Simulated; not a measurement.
# Cu2Sc2O4, a composed functional: a self-consistent calculation at fixed positions

Program: an electronic-structure code (development build), plane waves with its own PAW datasets. The cell matches entry 4000165 of the Crystallography Open Database, at 1.005 times its volume per atom.

## Input

Lengths are in Å, energies in eV and positions fractional. Keys for the starting density, mixing and convergence are left out.

```yaml
crystal:
  lattice:
    - [3.23698787, 0.0, 0.0]
    - [-1.61849393, 2.80331263, 0.0]
    - [0.0, 0.0, 11.43739052]
  atoms:
    - { symbol: Cu, position: [0.3333, 0.6667, 0.25] }
    - { symbol: Cu, position: [0.6666, 0.3333, 0.75] }
    - { symbol: Sc, position: [0.0, 0.0, 0.0] }
    - { symbol: Sc, position: [0.0, 0.0, 0.5] }
    - { symbol: O, position: [0.3333, 0.6667, 0.08976] }
    - { symbol: O, position: [0.6666, 0.3333, 0.58976] }
    - { symbol: O, position: [0.3333, 0.6667, 0.41024] }
    - { symbol: O, position: [0.6667, 0.3334, 0.91024] }
kpoints:
  mp_grid: { grid: [6, 6, 2], shift: [0.0, 0.0, 0.5] }
magnetization:
  spin_polarized: false
scf:
  occupations: { method: cold, width: 0.0753 }
  lower_state_search: "off"
hamiltonian:
  pseudopotentials: { kind: paw }
  xc:
    exchange: { pbe: { weight: 1.0, kappa: 1.086, mu: 0.2532 } }
    correlation: pbesol
basis:
  ecutwfc: 420
```

## Result

- Free energy: -19897.2958 eV per cell, -2487.1620 eV per atom (its zero depends on the PAW datasets)
- Energy extrapolated to zero smearing: -19897.2958 eV per cell
- Valence electrons: 84
- k-points at the start of the run: 36
- Spin: not polarised

Electrons near each atom are the smooth valence density's integral over a sphere (radii in Å: Cu 1.40, Sc 1.40, O 0.95). The spheres may overlap, only waves up to 11 Å⁻¹ are summed, and the values aren't ionic charges.

| Atom | Electrons |
|---|---|
| Cu 1 | 19.00 |
| Cu 2 | 19.00 |
| Sc 3 | 9.90 |
| Sc 4 | 9.90 |
| O 5 | 5.78 |
| O 6 | 5.78 |
| O 7 | 5.78 |
| O 8 | 5.78 |

Long-wave Fourier components of the smooth valence density, as its integral over the cell times exp(-iG·r), in electrons:

| h k l | d, Å | Re | Im |
|---|---|---|---|
| 0 0 2 | 5.719 | -7.18 | 0.00 |
| 0 0 4 | 2.859 | 29.7 | 0.00 |
| 1 0 0 | 2.803 | -10.9 | -0.01 |
| 1 -1 0 | 2.803 | -10.9 | -0.01 |
| 0 1 0 | 2.803 | -10.9 | 0.00 |
| 1 0 1 | 2.723 | -31.8 | -0.01 |
| 1 0 -1 | 2.723 | 31.8 | 0.01 |
| 1 -1 1 | 2.723 | 31.8 | 0.01 |
| 1 -1 -1 | 2.723 | -31.8 | -0.01 |
| 0 1 1 | 2.723 | 31.8 | 0.00 |
| 0 1 -1 | 2.723 | -31.8 | 0.00 |
| 1 0 2 | 2.517 | 20.6 | 0.01 |
| 1 0 -2 | 2.517 | 20.6 | 0.00 |
| 1 -1 2 | 2.517 | 20.6 | 0.00 |

This state isn't known to be the ground state.
